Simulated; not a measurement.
# Pd6Eu9, a composed functional: a self-consistent calculation at fixed positions

Program: an electronic-structure code (development build), plane waves with its own PAW datasets. The cell is strained, with displaced atoms. It was generated, and needn't be a real material.

## Input

Lengths are in Å, energies in eV and positions fractional. Keys for the starting density, mixing and convergence are left out.

```yaml
crystal:
  lattice:
    - [4.651619, 2.613008, 5.620214]
    - [-4.405564, 2.506639, 5.473575]
    - [0.03091, -5.114183, 5.544394]
  atoms:
    - { symbol: Pd, position: [0.641064, 0.457214, 0.090338] }
    - { symbol: Pd, position: [0.080689, 0.64064, 0.470546] }
    - { symbol: Pd, position: [0.462097, 0.076093, 0.636423] }
    - { symbol: Pd, position: [0.360347, 0.532142, 0.918368] }
    - { symbol: Pd, position: [0.932443, 0.348362, 0.535307] }
    - { symbol: Pd, position: [0.546357, 0.907973, 0.359548] }
    - { symbol: Eu, position: [0.501452, 0.500574, 0.495742] }
    - { symbol: Eu, position: [0.292582, 0.288542, 0.300272] }
    - { symbol: Eu, position: [0.700566, 0.702913, 0.713863] }
    - { symbol: Eu, position: [0.336716, 0.828055, 0.099164] }
    - { symbol: Eu, position: [0.102385, 0.328166, 0.829854] }
    - { symbol: Eu, position: [0.832721, 0.122962, 0.317297] }
    - { symbol: Eu, position: [0.666539, 0.157669, 0.886174] }
    - { symbol: Eu, position: [0.894531, 0.67436, 0.15887] }
    - { symbol: Eu, position: [0.150277, 0.893839, 0.676273] }
kpoints:
  mp_grid: { grid: [3, 3, 3], shift: [0.5, 0.5, 0.5] }
magnetization:
  spin_polarized: false
scf:
  occupations: { method: fermi_dirac }
  lower_state_search: "off"
hamiltonian:
  pseudopotentials: { kind: paw }
  xc: { exchange: rpbe, correlation: pbe }
basis:
  ecutwfc: 420
```

## Result

- Free energy: -120827.3866 eV per cell, -8055.1591 eV per atom (its zero depends on the PAW datasets)
- Energy extrapolated to zero smearing: -120823.5665 eV per cell
- Valence electrons: 261
- k-points at the start of the run: 14
- Spin: not polarised

Electrons near each atom are the smooth valence density's integral over a sphere (radii in Å: Pd 1.40, Eu 1.40). The spheres may overlap, only waves up to 11 Å⁻¹ are summed, and the values aren't ionic charges.

| Atom | Electrons |
|---|---|
| Pd 1 | 17.39 |
| Pd 2 | 17.36 |
| Pd 3 | 17.38 |
| Pd 4 | 17.36 |
| Pd 5 | 17.39 |
| Pd 6 | 17.37 |
| Eu 7 | 14.83 |
| Eu 8 | 14.85 |
| Eu 9 | 14.84 |
| Eu 10 | 14.76 |
| Eu 11 | 14.77 |
| Eu 12 | 14.77 |
| Eu 13 | 14.75 |
| Eu 14 | 14.74 |
| Eu 15 | 14.75 |

Long-wave Fourier components of the smooth valence density, as its integral over the cell times exp(-iG·r), in electrons:

| h k l | d, Å | Re | Im |
|---|---|---|---|
| 1 0 0 | 7.200 | -22.3 | 0.94 |
| 0 0 1 | 6.967 | -22.5 | 0.88 |
| 0 1 0 | 6.926 | -22.8 | -0.89 |
| 1 0 1 | 5.737 | -4.30 | 3.77 |
| 0 1 1 | 5.639 | -6.71 | 4.26 |
| 1 1 0 | 5.639 | -5.89 | -0.83 |
| 1 1 1 | 5.544 | 31.7 | -0.50 |
| 1 -1 0 | 4.526 | -20.9 | 4.02 |
| 1 0 -1 | 4.499 | -25.2 | -0.33 |
| 0 1 -1 | 4.409 | -19.7 | 0.38 |
| 1 -1 -1 | 3.809 | 14.0 | -1.59 |
| 1 -1 1 | 3.782 | 14.4 | -1.52 |
| 1 1 -1 | 3.738 | 17.9 | 2.29 |
| 2 1 1 | 3.721 | -1.34 | -0.48 |

This state isn't known to be the ground state.
